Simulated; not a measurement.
# BiKO6Cs2, PBE: a self-consistent calculation at fixed positions

Program: an electronic-structure code (development build), plane waves with its own PAW datasets. The cell is a known structure type with other elements put in, at an estimated volume. It was generated, and needn't be a real material.

## Input

Lengths are in Å, energies in eV and positions fractional. Keys for the starting density, mixing and convergence are left out.

```yaml
crystal:
  lattice:
    - [0.0, 4.649051, 4.649051]
    - [4.649051, 0.0, 4.649051]
    - [4.649051, 4.649051, 0.0]
  atoms:
    - { symbol: Bi, position: [0.0, 0.0, 0.0] }
    - { symbol: K, position: [0.5, 0.5, 0.5] }
    - { symbol: O, position: [0.765, 0.235, 0.235] }
    - { symbol: O, position: [0.235, 0.765, 0.235] }
    - { symbol: O, position: [0.235, 0.765, 0.765] }
    - { symbol: O, position: [0.765, 0.235, 0.765] }
    - { symbol: O, position: [0.235, 0.235, 0.765] }
    - { symbol: O, position: [0.765, 0.765, 0.235] }
    - { symbol: Cs, position: [0.25, 0.25, 0.25] }
    - { symbol: Cs, position: [0.75, 0.75, 0.75] }
kpoints:
  mp_grid: { grid: [4, 4, 4], shift: [0.0, 0.0, 0.0] }
magnetization:
  spin_polarized: false
scf:
  occupations: { method: fermi_dirac }
  lower_state_search: "off"
hamiltonian:
  pseudopotentials: { kind: paw }
  xc: pbe
basis:
  ecutwfc: 420
```

## Result

- Free energy: -28671.0773 eV per cell, -2867.1077 eV per atom (its zero depends on the PAW datasets)
- Energy extrapolated to zero smearing: -28670.7756 eV per cell
- Valence electrons: 78
- k-points at the start of the run: 8
- Spin: not polarised

Electrons near each atom are the smooth valence density's integral over a sphere (radii in Å: Bi 1.40, K 1.40, O 0.95, Cs 1.40). The spheres may overlap, only waves up to 11 Å⁻¹ are summed, and the values aren't ionic charges.

| Atom | Electrons |
|---|---|
| Bi 1 | 12.89 |
| K 2 | 8.02 |
| O 3 | 5.41 |
| O 4 | 5.41 |
| O 5 | 5.41 |
| O 6 | 5.41 |
| O 7 | 5.41 |
| O 8 | 5.41 |
| Cs 9 | 6.70 |
| Cs 10 | 6.70 |

Long-wave Fourier components of the smooth valence density, as its integral over the cell times exp(-iG·r), in electrons:

| h k l | d, Å | Re | Im |
|---|---|---|---|
| 0 0 1 | 5.368 | 7.54 | 0.00 |
| 0 1 0 | 5.368 | 7.54 | 0.00 |
| 1 0 0 | 5.368 | 7.54 | 0.00 |
| 1 1 1 | 5.368 | 7.54 | 0.00 |
| 0 1 1 | 4.649 | 17.6 | 0.00 |
| 1 0 1 | 4.649 | 17.6 | 0.00 |
| 1 1 0 | 4.649 | 17.6 | 0.00 |
| 1 2 1 | 3.287 | 12.0 | 0.00 |
| 2 1 1 | 3.287 | 12.0 | 0.00 |
| 0 1 -1 | 3.287 | 12.0 | 0.00 |
| 1 0 -1 | 3.287 | 12.0 | 0.00 |
| 1 1 2 | 3.287 | 12.0 | 0.00 |
| 1 -1 0 | 3.287 | 12.0 | 0.00 |
| 0 1 2 | 2.804 | 1.71 | 0.00 |

This state isn't known to be the ground state.
